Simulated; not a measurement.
# O3Ta3As3, r2SCAN: a self-consistent calculation at fixed positions

Program: an electronic-structure code (development build), plane waves with its own PAW datasets. The cell is a known structure type with other elements put in, at an estimated volume. It was generated, and needn't be a real material.

## Input

Lengths are in Å, energies in eV and positions fractional. Keys for the starting density, mixing and convergence are left out.

```yaml
crystal:
  lattice:
    - [8.231362, 0.0, 0.0]
    - [-4.115681, 7.128573, 0.0]
    - [0.0, 0.0, 4.549207]
  atoms:
    - { symbol: O, position: [0.0, 0.0, 0.5] }
    - { symbol: Ta, position: [0.0, 0.0, 0.0] }
    - { symbol: O, position: [0.3333, 0.6667, 0.5] }
    - { symbol: O, position: [0.6666, 0.3333, 0.5] }
    - { symbol: Ta, position: [0.3333, 0.6667, 0.0] }
    - { symbol: Ta, position: [0.6666, 0.3333, 0.0] }
    - { symbol: As, position: [0.5, 0.0, 0.0] }
    - { symbol: As, position: [0.5, 0.5, 0.0] }
    - { symbol: As, position: [0.0, 0.5, 0.0] }
kpoints:
  mp_grid: { grid: [3, 3, 4], shift: [0.0, 0.0, 0.5] }
magnetization:
  spin_polarized: false
scf:
  occupations: { method: fermi_dirac }
  lower_state_search: "off"
hamiltonian:
  pseudopotentials: { kind: paw }
  xc: r2scan
basis:
  ecutwfc: 500
```

## Result

- Free energy: -46122.5335 eV per cell, -5124.7259 eV per atom (its zero depends on the PAW datasets)
- Energy extrapolated to zero smearing: -46122.3674 eV per cell
- Valence electrons: 102
- k-points at the start of the run: 8
- Spin: not polarised

Electrons near each atom are the smooth valence density's integral over a sphere (radii in Å: O 0.95, Ta 1.40, As 1.40). The spheres may overlap, only waves up to 11 Å⁻¹ are summed, and the values aren't ionic charges.

| Atom | Electrons |
|---|---|
| O 1 | 5.49 |
| Ta 2 | 10.42 |
| O 3 | 5.47 |
| O 4 | 5.47 |
| Ta 5 | 11.17 |
| Ta 6 | 11.17 |
| As 7 | 14.22 |
| As 8 | 14.22 |
| As 9 | 14.22 |

Long-wave Fourier components of the smooth valence density, as its integral over the cell times exp(-iG·r), in electrons:

| h k l | d, Å | Re | Im |
|---|---|---|---|
| 0 1 0 | 7.129 | -14.0 | 0.00 |
| 1 0 0 | 7.129 | -14.0 | -0.01 |
| 1 -1 0 | 7.129 | -14.0 | -0.01 |
| 0 0 1 | 4.549 | 48.1 | 0.00 |
| 1 1 0 | 4.116 | 29.2 | 0.01 |
| 1 -2 0 | 4.116 | 29.2 | 0.01 |
| 2 -1 0 | 4.116 | 29.2 | 0.02 |
| 0 1 1 | 3.835 | -11.7 | 0.00 |
| 0 1 -1 | 3.835 | -11.7 | 0.00 |
| 1 0 1 | 3.835 | -11.8 | 0.00 |
| 1 0 -1 | 3.835 | -11.8 | 0.00 |
| 1 -1 1 | 3.835 | -11.8 | 0.00 |
| 1 -1 -1 | 3.835 | -11.8 | 0.00 |
| 0 2 0 | 3.564 | 33.2 | 0.00 |

This state isn't known to be the ground state.
